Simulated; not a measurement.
# TlScSe2, a composed functional: a self-consistent calculation at fixed positions

Program: an electronic-structure code (development build), plane waves with its own PAW datasets. The cell is a known structure type with other elements put in, at an estimated volume. It was generated, and needn't be a real material.

## Input

Lengths are in Å, energies in eV and positions fractional. Keys for the starting density, mixing and convergence are left out.

```yaml
crystal:
  lattice:
    - [2.0037, 3.47051, 0.0]
    - [-2.0037, 3.47051, 0.0]
    - [0.0, -2.31367, 7.058191]
  atoms:
    - { symbol: Tl, position: [0.0, 0.0, 0.0] }
    - { symbol: Sc, position: [0.5, 0.5, 0.5] }
    - { symbol: Se, position: [0.23958, 0.23958, 0.71874] }
    - { symbol: Se, position: [0.76042, 0.76042, 0.28126] }
kpoints:
  mp_grid: { grid: [5, 5, 3], shift: [0.5, 0.5, 0.5] }
magnetization:
  spin_polarized: false
scf:
  occupations: { method: fermi_dirac, width: 0.0362 }
  lower_state_search: "off"
hamiltonian:
  pseudopotentials: { kind: paw }
  xc: { exchange: r2scan, correlation: pbesol }
basis:
  ecutwfc: 500
```

## Result

- Free energy: -24590.9567 eV per cell, -6147.7392 eV per atom (its zero depends on the PAW datasets)
- Energy extrapolated to zero smearing: -24590.9567 eV per cell
- Valence electrons: 56
- k-points at the start of the run: 24
- Spin: not polarised

Electrons near each atom are the smooth valence density's integral over a sphere (radii in Å: Tl 1.40, Sc 1.40, Se 1.40). The spheres may overlap, only waves up to 11 Å⁻¹ are summed, and the values aren't ionic charges.

| Atom | Electrons |
|---|---|
| Tl 1 | 11.27 |
| Sc 2 | 9.33 |
| Se 3 | 15.15 |
| Se 4 | 15.15 |

Long-wave Fourier components of the smooth valence density, as its integral over the cell times exp(-iG·r), in electrons:

| h k l | d, Å | Re | Im |
|---|---|---|---|
| 0 0 1 | 7.058 | -4.03 | 0.00 |
| 0 0 2 | 3.529 | -7.12 | 0.00 |
| 0 1 0 | 3.425 | 2.58 | 0.00 |
| 1 0 0 | 3.425 | 2.58 | 0.00 |
| 1 1 -1 | 3.425 | 2.58 | 0.00 |
| 0 1 -1 | 3.298 | -8.70 | 0.00 |
| 1 0 -1 | 3.298 | -8.70 | 0.00 |
| 1 1 0 | 3.298 | -8.70 | 0.00 |
| 1 1 -2 | 2.902 | 33.5 | 0.00 |
| 0 1 1 | 2.902 | 33.5 | 0.00 |
| 1 0 1 | 2.902 | 33.5 | 0.00 |
| 0 1 -2 | 2.684 | 7.02 | 0.00 |
| 1 0 -2 | 2.684 | 7.02 | 0.00 |
| 1 1 1 | 2.684 | 7.02 | 0.00 |

This state isn't known to be the ground state.
